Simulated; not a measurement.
# CaSc, r2SCAN: a self-consistent calculation at fixed positions

Program: an electronic-structure code (development build), plane waves with its own PAW datasets. The cell is a known structure type with other elements put in, at an estimated volume. It was generated, and needn't be a real material.

## Input

Lengths are in Å, energies in eV and positions fractional. Keys for the starting density, mixing and convergence are left out.

```yaml
crystal:
  lattice:
    - [0.0, 2.786235, 2.786235]
    - [2.786235, 0.0, 2.786235]
    - [2.786235, 2.786235, 0.0]
  atoms:
    - { symbol: Ca, position: [0.0, 0.0, 0.0] }
    - { symbol: Sc, position: [0.5, 0.5, 0.5] }
kpoints:
  mp_grid: { grid: [6, 6, 6], shift: [0.0, 0.0, 0.0] }
magnetization:
  spin_polarized: false
scf:
  occupations: { method: methfessel_paxton, width: 0.0201 }
  lower_state_search: "off"
hamiltonian:
  pseudopotentials: { kind: paw }
  xc: r2scan
basis:
  ecutwfc: 500
```

## Result

- Free energy: -3959.6305 eV per cell, -1979.8153 eV per atom (its zero depends on the PAW datasets)
- Energy extrapolated to zero smearing: -3959.6305 eV per cell
- Valence electrons: 21
- k-points at the start of the run: 16
- Spin: not polarised

Electrons near each atom are the smooth valence density's integral over a sphere (radii in Å: Ca 1.40, Sc 1.40). The spheres may overlap, only waves up to 11 Å⁻¹ are summed, and the values aren't ionic charges.

| Atom | Electrons |
|---|---|
| Ca 1 | 8.84 |
| Sc 2 | 9.69 |

Long-wave Fourier components of the smooth valence density, as its integral over the cell times exp(-iG·r), in electrons:

| h k l | d, Å | Re | Im |
|---|---|---|---|
| 0 0 1 | 3.217 | -0.73 | 0.00 |
| 0 1 0 | 3.217 | -0.73 | 0.00 |
| 1 0 0 | 3.217 | -0.73 | 0.00 |
| 1 1 1 | 3.217 | -0.73 | 0.00 |
| 0 1 1 | 2.786 | 11.0 | 0.00 |
| 1 0 1 | 2.786 | 11.0 | 0.00 |
| 1 1 0 | 2.786 | 11.0 | 0.00 |
| 0 1 -1 | 1.970 | 7.65 | 0.00 |
| 1 0 -1 | 1.970 | 7.65 | 0.00 |
| 1 1 2 | 1.970 | 7.65 | 0.00 |
| 1 2 1 | 1.970 | 7.65 | 0.00 |
| 1 -1 0 | 1.970 | 7.65 | 0.00 |
| 2 1 1 | 1.970 | 7.65 | 0.00 |
| 0 1 2 | 1.680 | -0.47 | 0.00 |

This state isn't known to be the ground state.
